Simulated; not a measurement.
# Li2O4Cu2, r2SCAN: a self-consistent calculation at fixed positions

Program: an electronic-structure code (development build), plane waves with its own PAW datasets. The cell is a known structure type with other elements put in, at an estimated volume. It was generated, and needn't be a real material.

## Input

Lengths are in Å, energies in eV and positions fractional. Keys for the starting density, mixing and convergence are left out.

```yaml
crystal:
  lattice:
    - [2.96960114, 1.28458832, 0.0]
    - [2.9193094, 0.0, -4.90361026]
    - [-0.05029173, 3.85376696, -4.90361026]
  atoms:
    - { symbol: Li, position: [0.25, 0.25, 0.25] }
    - { symbol: Li, position: [0.75, 0.75, 0.75] }
    - { symbol: O, position: [0.0001, 0.8894, 0.3333] }
    - { symbol: O, position: [0.5001, 0.3894, 0.8333] }
    - { symbol: O, position: [0.4999, 0.6106, 0.1667] }
    - { symbol: O, position: [0.9999, 0.1106, 0.6667] }
    - { symbol: Cu, position: [0.0, 0.0, 0.0] }
    - { symbol: Cu, position: [0.5, 0.5, 0.5] }
kpoints:
  mp_grid: { grid: [6, 5, 4], shift: [0.5, 0.5, 0.0] }
magnetization:
  spin_polarized: false
scf:
  occupations: { method: fermi_dirac, width: 0.0125 }
hamiltonian:
  pseudopotentials: { kind: paw }
  xc: r2scan
basis:
  ecutwfc: 500
```

## Result

- Free energy: -15945.5225 eV per cell, -1993.1903 eV per atom (its zero depends on the PAW datasets)
- Energy extrapolated to zero smearing: -15945.5225 eV per cell
- Valence electrons: 68
- k-points at the start of the run: 60
- Spin: not polarised

Electrons near each atom are the smooth valence density's integral over a sphere (radii in Å: Li 1.40, O 0.95, Cu 1.40). The spheres may overlap, only waves up to 11 Å⁻¹ are summed, and the values aren't ionic charges.

| Atom | Electrons |
|---|---|
| Li 1 | 2.93 |
| Li 2 | 2.93 |
| O 3 | 5.84 |
| O 4 | 5.84 |
| O 5 | 5.84 |
| O 6 | 5.84 |
| Cu 7 | 21.18 |
| Cu 8 | 21.18 |

Long-wave Fourier components of the smooth valence density, as its integral over the cell times exp(-iG·r), in electrons:

| h k l | d, Å | Re | Im |
|---|---|---|---|
| 0 1 1 | 4.904 | 32.6 | 0.00 |
| 1 1 0 | 2.969 | 38.6 | 0.00 |
| 1 0 -1 | 2.552 | 21.9 | 0.00 |
| 1 2 1 | 2.529 | 41.5 | 0.00 |
| 0 2 2 | 2.452 | 14.7 | 0.00 |
| 0 0 2 | 2.295 | 14.6 | 0.00 |
| 1 0 1 | 2.295 | 14.6 | 0.00 |
| 0 1 -1 | 2.291 | 14.6 | 0.00 |
| 1 1 2 | 2.291 | 14.6 | 0.00 |
| 0 1 3 | 1.916 | 33.9 | 0.00 |
| 1 -1 0 | 1.916 | 33.9 | 0.00 |
| 1 2 3 | 1.909 | 21.0 | 0.00 |
| 0 2 0 | 1.909 | 21.0 | 0.00 |
| 1 -1 -2 | 1.900 | 8.36 | 0.00 |

This state isn't known to be the ground state.
